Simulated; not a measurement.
# TbBa2Cl6, a composed functional: a self-consistent calculation at fixed positions

Program: an electronic-structure code (development build), plane waves with its own PAW datasets. The cell is a known structure type with other elements put in, at an estimated volume. It was generated, and needn't be a real material.

## Input

Lengths are in Å, energies in eV and positions fractional. Keys for the starting density, mixing and convergence are left out.

```yaml
crystal:
  lattice:
    - [0.0, 5.03883183, 5.03883183]
    - [5.03883183, 0.0, 5.03883183]
    - [5.03883183, 5.03883183, 0.0]
  atoms:
    - { symbol: Tb, position: [0.0, 0.0, 0.0] }
    - { symbol: Ba, position: [0.25, 0.25, 0.25] }
    - { symbol: Ba, position: [0.75, 0.75, 0.75] }
    - { symbol: Cl, position: [0.77, 0.23, 0.23] }
    - { symbol: Cl, position: [0.23, 0.77, 0.23] }
    - { symbol: Cl, position: [0.23, 0.77, 0.77] }
    - { symbol: Cl, position: [0.77, 0.23, 0.77] }
    - { symbol: Cl, position: [0.23, 0.23, 0.77] }
    - { symbol: Cl, position: [0.77, 0.77, 0.23] }
kpoints:
  mp_grid: { grid: [3, 3, 3], shift: [0.0, 0.0, 0.0] }
magnetization:
  spin_polarized: false
scf:
  occupations: { method: fermi_dirac }
  lower_state_search: "off"
hamiltonian:
  pseudopotentials: { kind: paw }
  xc: { exchange: { pbe: 0.65, b88: 0.35 }, correlation: pbe }
basis:
  ecutwfc: 420
```

## Result

- Free energy: -28365.8626 eV per cell, -3151.7625 eV per atom (its zero depends on the PAW datasets)
- Energy extrapolated to zero smearing: -28365.4128 eV per cell
- Valence electrons: 81
- k-points at the start of the run: 4
- Spin: not polarised

Electrons near each atom are the smooth valence density's integral over a sphere (radii in Å: Tb 1.40, Ba 1.40, Cl 1.28). The spheres may overlap, only waves up to 11 Å⁻¹ are summed, and the values aren't ionic charges.

| Atom | Electrons |
|---|---|
| Tb 1 | 17.90 |
| Ba 2 | 7.27 |
| Ba 3 | 7.27 |
| Cl 4 | 6.36 |
| Cl 5 | 6.36 |
| Cl 6 | 6.36 |
| Cl 7 | 6.36 |
| Cl 8 | 6.36 |
| Cl 9 | 6.36 |

Long-wave Fourier components of the smooth valence density, as its integral over the cell times exp(-iG·r), in electrons:

| h k l | d, Å | Re | Im |
|---|---|---|---|
| 0 0 1 | 5.818 | 20.6 | 0.00 |
| 0 1 0 | 5.818 | 20.6 | 0.00 |
| 1 0 0 | 5.818 | 20.6 | 0.00 |
| 1 1 1 | 5.818 | 20.6 | 0.00 |
| 0 1 1 | 5.039 | 14.6 | 0.00 |
| 1 0 1 | 5.039 | 14.6 | 0.00 |
| 1 1 0 | 5.039 | 14.6 | 0.00 |
| 0 1 -1 | 3.563 | 14.0 | 0.00 |
| 1 0 -1 | 3.563 | 14.0 | 0.00 |
| 1 1 2 | 3.563 | 14.0 | 0.00 |
| 1 -1 0 | 3.563 | 14.0 | 0.00 |
| 1 2 1 | 3.563 | 14.0 | 0.00 |
| 2 1 1 | 3.563 | 14.0 | 0.00 |
| 0 1 2 | 3.038 | 11.0 | 0.00 |

This state isn't known to be the ground state.
